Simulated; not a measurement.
# Ge2Ag2Ba, PBE0: a self-consistent calculation at fixed positions

Program: an electronic-structure code (development build), plane waves with its own PAW datasets. The cell is strained, with displaced atoms. It was generated, and needn't be a real material.

## Input

Lengths are in Å, energies in eV and positions fractional. Keys for the starting density, mixing and convergence are left out.

```yaml
crystal:
  lattice:
    - [0.009504, 4.553841, 0.008243]
    - [4.408288, 0.009504, -0.009886]
    - [2.220433, 2.272053, -5.361804]
  atoms:
    - { symbol: Ge, position: [0.37741, 0.378175, 0.239298] }
    - { symbol: Ge, position: [0.62805, 0.618634, 0.748453] }
    - { symbol: Ag, position: [0.75143, 0.249696, 0.503643] }
    - { symbol: Ag, position: [0.252411, 0.732717, 0.502724] }
    - { symbol: Ba, position: [0.993347, 0.997595, 0.008012] }
kpoints:
  mp_grid: { grid: [3, 3, 2], shift: [0, 0, 0] }
magnetization:
  spin_polarized: false
scf:
  occupations: { method: fermi_dirac }
hamiltonian:
  pseudopotentials: { kind: paw }
  xc: pbe0
basis:
  ecutwfc: 420
```

## Result

The hybrid ran on the mesh above. Its free energy and density were then corrected to a 4×5×4 mesh, by adding the change that a PBE run showed between the two meshes.

- Free energy: -29732.8329 eV per cell, -5946.5666 eV per atom (its zero depends on the PAW datasets)
- Valence electrons: 76
- k-points at the start of the run: 10
- Spin: not polarised

Electrons near each atom are the smooth valence density's integral over a sphere (radii in Å: Ge 1.40, Ag 1.40, Ba 1.40). The spheres may overlap, only waves up to 11 Å⁻¹ are summed, and the values aren't ionic charges.

| Atom | Electrons |
|---|---|
| Ge 1 | 12.96 |
| Ge 2 | 13.00 |
| Ag 3 | 18.25 |
| Ag 4 | 18.25 |
| Ba 5 | 7.38 |

Long-wave Fourier components of the smooth valence density, as its integral over the cell times exp(-iG·r), in electrons:

| h k l | d, Å | Re | Im |
|---|---|---|---|
| 0 0 1 | 5.361 | -25.5 | 0.34 |
| 1 0 0 | 4.197 | -10.6 | 0.51 |
| 1 0 1 | 4.186 | -11.0 | -0.40 |
| 0 1 1 | 4.083 | -8.79 | -0.90 |
| 0 1 0 | 4.071 | -12.6 | -0.17 |
| 1 1 1 | 3.174 | -2.61 | 0.04 |
| 1 -1 0 | 3.161 | -2.56 | 1.32 |
| 1 0 -1 | 2.816 | 15.9 | -0.44 |
| 1 0 2 | 2.807 | 15.3 | 0.56 |
| 0 1 2 | 2.782 | 14.1 | 0.83 |
| 0 1 -1 | 2.770 | 16.3 | -0.07 |
| 1 1 2 | 2.732 | 26.8 | -0.01 |
| 1 1 0 | 2.731 | 26.7 | 1.17 |
| 1 -1 -1 | 2.729 | 26.1 | -0.90 |

This state isn't known to be the ground state.
